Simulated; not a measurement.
# Ti11O24, PBE: a self-consistent calculation at fixed positions

Program: an electronic-structure code (development build), plane waves with its own PAW datasets. The cell is a crystal's, with a point defect. It was generated, and needn't be a real material.

## Input

Lengths are in Å, energies in eV and positions fractional. Keys for the starting density, mixing and convergence are left out.

```yaml
crystal:
  lattice:
    - [4.59554949, 4.59554949, 0.0]
    - [-4.59554949, 4.59554949, 0.0]
    - [0.0, 0.0, 8.89238826]
  atoms:
    - { symbol: Ti, position: [0.0, 0.0, 0.333333333] }
    - { symbol: Ti, position: [0.0, 0.0, 0.666666667] }
    - { symbol: Ti, position: [0.5, 0.5, 0.0] }
    - { symbol: Ti, position: [0.5, 0.5, 0.333333333] }
    - { symbol: Ti, position: [0.5, 0.5, 0.666666667] }
    - { symbol: Ti, position: [0.5, 0.0, 0.166666667] }
    - { symbol: Ti, position: [0.5, 0.0, 0.5] }
    - { symbol: Ti, position: [0.5, 0.0, 0.833333333] }
    - { symbol: Ti, position: [0.0, 0.5, 0.166666667] }
    - { symbol: Ti, position: [0.0, 0.5, 0.5] }
    - { symbol: Ti, position: [0.0, 0.5, 0.833333333] }
    - { symbol: O, position: [0.304, 0.0, 0.0], spin: 0.5 }
    - { symbol: O, position: [0.304, 0.0, 0.333333333] }
    - { symbol: O, position: [0.304, 0.0, 0.666666667] }
    - { symbol: O, position: [0.804, 0.5, 0.0] }
    - { symbol: O, position: [0.804, 0.5, 0.333333333] }
    - { symbol: O, position: [0.804, 0.5, 0.666666667] }
    - { symbol: O, position: [0.696, 0.0, 0.0], spin: 0.5 }
    - { symbol: O, position: [0.696, 0.0, 0.333333333] }
    - { symbol: O, position: [0.696, 0.0, 0.666666667] }
    - { symbol: O, position: [0.196, 0.5, 0.0] }
    - { symbol: O, position: [0.196, 0.5, 0.333333333] }
    - { symbol: O, position: [0.196, 0.5, 0.666666667] }
    - { symbol: O, position: [0.5, 0.696, 0.166666667] }
    - { symbol: O, position: [0.5, 0.696, 0.5] }
    - { symbol: O, position: [0.5, 0.696, 0.833333333] }
    - { symbol: O, position: [0.0, 0.196, 0.166666667], spin: 0.5 }
    - { symbol: O, position: [0.0, 0.196, 0.5] }
    - { symbol: O, position: [0.0, 0.196, 0.833333333], spin: 0.5 }
    - { symbol: O, position: [0.5, 0.304, 0.166666667] }
    - { symbol: O, position: [0.5, 0.304, 0.5] }
    - { symbol: O, position: [0.5, 0.304, 0.833333333] }
    - { symbol: O, position: [0.0, 0.804, 0.166666667], spin: 0.5 }
    - { symbol: O, position: [0.0, 0.804, 0.5] }
    - { symbol: O, position: [0.0, 0.804, 0.833333333], spin: 0.5 }
kpoints:
  mp_grid: { grid: [3, 3, 2], shift: [0.5, 0.5, 0.5] }
magnetization:
  spin_polarized: true
scf:
  occupations: { method: gaussian, width: 0.0129 }
hamiltonian:
  pseudopotentials: { kind: paw }
  xc: pbe
basis:
  ecutwfc: 420
total_charge: -1
```

## Result

- Free energy: -41140.3265 eV per cell, -1175.4379 eV per atom (its zero depends on the PAW datasets)
- Energy extrapolated to zero smearing: -41140.3264 eV per cell
- Valence electrons: 277
- k-points at the start of the run: 4
- Spin: collinear

Electrons near each atom are the smooth valence density's integral over a sphere (radii in Å: Ti 1.40, O 0.95). The spheres may overlap, only waves up to 11 Å⁻¹ are summed, and the values aren't ionic charges. The spin moments are the program's own, from other spheres that don't overlap.

| Atom | Electrons | Spin moment, μB |
|---|---|---|
| Ti 1 | 11.93 | -0.04 |
| Ti 2 | 11.93 | -0.04 |
| Ti 3 | 11.93 | -0.01 |
| Ti 4 | 11.94 | -0.01 |
| Ti 5 | 11.94 | -0.01 |
| Ti 6 | 11.94 | -0.03 |
| Ti 7 | 11.95 | -0.01 |
| Ti 8 | 11.94 | -0.03 |
| Ti 9 | 11.94 | -0.03 |
| Ti 10 | 11.94 | -0.01 |
| Ti 11 | 11.94 | -0.03 |
| O 12 | 5.55 | 0.38 |
| O 13 | 5.77 | 0.03 |
| O 14 | 5.77 | 0.03 |
| O 15 | 5.75 | 0.06 |
| O 16 | 5.77 | 0.05 |
| O 17 | 5.77 | 0.05 |
| O 18 | 5.55 | 0.38 |
| O 19 | 5.77 | 0.03 |
| O 20 | 5.77 | 0.03 |
| O 21 | 5.75 | 0.06 |
| O 22 | 5.77 | 0.05 |
| O 23 | 5.77 | 0.05 |
| O 24 | 5.77 | 0.02 |
| O 25 | 5.77 | 0.02 |
| O 26 | 5.77 | 0.02 |
| O 27 | 5.56 | 0.39 |
| O 28 | 5.78 | 0.02 |
| O 29 | 5.56 | 0.39 |
| O 30 | 5.77 | 0.02 |
| O 31 | 5.77 | 0.02 |
| O 32 | 5.77 | 0.02 |
| O 33 | 5.56 | 0.39 |
| O 34 | 5.78 | 0.02 |
| O 35 | 5.56 | 0.39 |

Long-wave Fourier components of the smooth valence density, as its integral over the cell times exp(-iG·r), in electrons:

| h k l | d, Å | Re | Im |
|---|---|---|---|
| 0 0 1 | 8.892 | -11.0 | 0.00 |
| 0 1 0 | 6.499 | -10.3 | 0.00 |
| 1 0 0 | 6.499 | -10.3 | 0.00 |
| 0 1 1 | 5.247 | -9.69 | 0.00 |
| 0 1 -1 | 5.247 | -9.69 | 0.00 |
| 1 0 1 | 5.247 | -9.65 | 0.00 |
| 1 0 -1 | 5.247 | -9.65 | 0.00 |
| 1 1 0 | 4.596 | -9.18 | 0.00 |
| 1 -1 0 | 4.596 | -9.18 | 0.00 |
| 0 0 2 | 4.446 | -8.99 | 0.00 |
| 1 1 1 | 4.083 | -8.69 | 0.00 |
| 1 1 -1 | 4.083 | -8.69 | 0.00 |
| 1 -1 1 | 4.083 | -8.69 | 0.00 |
| 1 -1 -1 | 4.083 | -8.69 | 0.00 |

This state isn't known to be the ground state.
